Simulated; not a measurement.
# Ba4O12Na2Os2, PBE: a self-consistent calculation at fixed positions

Program: an electronic-structure code (development build), plane waves with its own PAW datasets. The cell is a slab in vacuum. It was generated, and needn't be a real material.

## Input

Lengths are in Å, energies in eV and positions fractional. Keys for the starting density, mixing and convergence are left out.

```yaml
crystal:
  lattice:
    - [5.918707, 0.0, 0.0]
    - [3.262155, 5.028465, 0.0]
    - [0.0, 0.0, 19.329678]
  atoms:
    - { symbol: Ba, position: [0.401294, 0.497775, 0.148469] }
    - { symbol: Ba, position: [0.638069, 0.877689, 0.388496] }
    - { symbol: Ba, position: [0.782789, 0.798492, 0.031224] }
    - { symbol: Ba, position: [0.026099, 0.17823, 0.268593] }
    - { symbol: O, position: [0.260492, 0.286314, 0.035821] }
    - { symbol: O, position: [0.500538, 0.665505, 0.271647] }
    - { symbol: O, position: [0.92141, 0.44934, 0.142576] }
    - { symbol: O, position: [0.162416, 0.836615, 0.380357] }
    - { symbol: O, position: [0.915732, 0.005583, 0.144714] }
    - { symbol: O, position: [0.163457, 0.384191, 0.380381] }
    - { symbol: O, position: [0.261224, 0.828382, 0.036874] }
    - { symbol: O, position: [0.500009, 0.219827, 0.273065] }
    - { symbol: O, position: [0.371103, 0.003788, 0.141952] }
    - { symbol: O, position: [0.604122, 0.394069, 0.382095] }
    - { symbol: O, position: [0.807838, 0.282035, 0.037373] }
    - { symbol: O, position: [0.050746, 0.666669, 0.273609] }
    - { symbol: Na, position: [0.702389, 0.837638, 0.209822] }
    - { symbol: Na, position: [0.952836, 0.219626, 0.447346] }
    - { symbol: Os, position: [0.080067, 0.153561, 0.087536] }
    - { symbol: Os, position: [0.323857, 0.535924, 0.328348] }
kpoints:
  mp_grid: { grid: [4, 4, 1], shift: [0.0, 0.0, 0.0] }
magnetization:
  spin_polarized: false
scf:
  occupations: { method: fermi_dirac }
  lower_state_search: "off"
hamiltonian:
  pseudopotentials: { kind: paw }
  xc: pbe
basis:
  ecutwfc: 420
```

## Result

- Free energy: -56354.9208 eV per cell, -2817.7460 eV per atom (its zero depends on the PAW datasets)
- Energy extrapolated to zero smearing: -56354.7757 eV per cell
- Valence electrons: 162
- k-points at the start of the run: 10
- Spin: not polarised

Electrons near each atom are the smooth valence density's integral over a sphere (radii in Å: Ba 1.40, O 0.95, Na 1.40, Os 1.40). The spheres may overlap, only waves up to 11 Å⁻¹ are summed, and the values aren't ionic charges.

| Atom | Electrons |
|---|---|
| Ba 1 | 7.39 |
| Ba 2 | 7.34 |
| Ba 3 | 7.33 |
| Ba 4 | 7.39 |
| O 5 | 5.64 |
| O 6 | 5.69 |
| O 7 | 5.77 |
| O 8 | 5.76 |
| O 9 | 5.68 |
| O 10 | 5.69 |
| O 11 | 5.65 |
| O 12 | 5.71 |
| O 13 | 5.80 |
| O 14 | 5.84 |
| O 15 | 5.86 |
| O 16 | 5.85 |
| Na 17 | 8.75 |
| Na 18 | 8.41 |
| Os 19 | 16.86 |
| Os 20 | 16.90 |

Long-wave Fourier components of the smooth valence density, as the integral over the cell of the density times exp(-iG·r), in electrons:

| h k l | d, Å | Re | Im |
|---|---|---|---|
| 0 0 1 | 19.330 | 19.5 | -107 |
| 0 0 2 | 9.665 | -7.69 | -3.25 |
| 0 0 3 | 6.443 | 23.8 | -35.6 |
| 1 1 0 | 5.233 | 8.07 | -8.07 |
| 1 1 1 | 5.051 | -6.24 | -17.9 |
| 1 1 -1 | 5.051 | -9.55 | -6.69 |
| 0 1 0 | 5.029 | -0.76 | -10.0 |
| 1 0 0 | 4.965 | 11.2 | -13.6 |
| 0 1 1 | 4.867 | 13.1 | 1.35 |
| 0 1 -1 | 4.867 | 15.2 | -8.83 |
| 0 0 4 | 4.832 | -14.4 | -20.9 |
| 1 0 1 | 4.809 | -1.31 | -0.83 |
| 1 0 -1 | 4.809 | 19.5 | 0.58 |
| 1 1 2 | 4.602 | -17.5 | -8.58 |

This state isn't known to be the ground state.
